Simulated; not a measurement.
# Dy2Ru2As2O2, PBE: a self-consistent calculation at fixed positions

Program: an electronic-structure code (development build), plane waves with its own PAW datasets. The cell is strained, with displaced atoms. It was generated, and needn't be a real material.

## Input

Lengths are in Å, energies in eV and positions fractional. Keys for the starting density, mixing and convergence are left out.

```yaml
crystal:
  lattice:
    - [3.904249, -0.009563, -0.000825]
    - [-0.009563, 3.918775, -0.000141]
    - [-0.001649, -0.000281, 7.793275]
  atoms:
    - { symbol: Dy, position: [0.277927, 0.261423, 0.159075] }
    - { symbol: Dy, position: [0.755528, 0.704971, 0.856577] }
    - { symbol: Ru, position: [0.727825, 0.240079, 0.480865] }
    - { symbol: Ru, position: [0.291275, 0.786153, 0.475361] }
    - { symbol: As, position: [0.264853, 0.293738, 0.677681] }
    - { symbol: As, position: [0.738068, 0.752765, 0.336744] }
    - { symbol: O, position: [0.741659, 0.22831, 0.991836] }
    - { symbol: O, position: [0.226895, 0.731588, 0.041038] }
kpoints:
  mp_grid: { grid: [5, 5, 3], shift: [0.0, 0.5, 0.0] }
magnetization:
  spin_polarized: false
scf:
  occupations: { method: fermi_dirac }
  lower_state_search: "off"
hamiltonian:
  pseudopotentials: { kind: paw }
  xc: pbe
basis:
  ecutwfc: 420
```

## Result

- Free energy: -43813.6699 eV per cell, -5476.7087 eV per atom (its zero depends on the PAW datasets)
- Energy extrapolated to zero smearing: -43812.9603 eV per cell
- Valence electrons: 114
- k-points at the start of the run: 38
- Spin: not polarised

Electrons near each atom are the smooth valence density's integral over a sphere (radii in Å: Dy 1.40, Ru 1.40, As 1.40, O 0.95). The spheres may overlap, only waves up to 11 Å⁻¹ are summed, and the values aren't ionic charges.

| Atom | Electrons |
|---|---|
| Dy 1 | 18.18 |
| Dy 2 | 18.03 |
| Ru 3 | 15.78 |
| Ru 4 | 15.89 |
| As 5 | 14.43 |
| As 6 | 15.41 |
| O 7 | 5.69 |
| O 8 | 5.70 |

Long-wave Fourier components of the smooth valence density, as its integral over the cell times exp(-iG·r), in electrons:

| h k l | d, Å | Re | Im |
|---|---|---|---|
| 0 0 1 | 7.793 | -9.90 | -5.68 |
| 0 1 0 | 3.919 | -4.70 | -0.43 |
| 1 0 0 | 3.904 | -8.27 | 0.54 |
| 0 0 2 | 3.897 | 10.1 | 6.48 |
| 0 1 -1 | 3.501 | -3.28 | 5.27 |
| 0 1 1 | 3.501 | -6.25 | -5.51 |
| 1 0 -1 | 3.491 | 9.78 | -2.43 |
| 1 0 1 | 3.490 | -0.53 | 2.90 |
| 1 -1 0 | 2.773 | 15.5 | -2.49 |
| 0 1 -2 | 2.763 | 40.8 | 1.89 |
| 0 1 2 | 2.763 | -30.3 | 3.44 |
| 1 1 0 | 2.759 | -16.4 | 2.37 |
| 1 0 -2 | 2.759 | 38.6 | 3.52 |
| 1 0 2 | 2.757 | -41.5 | 5.51 |

This state isn't known to be the ground state.
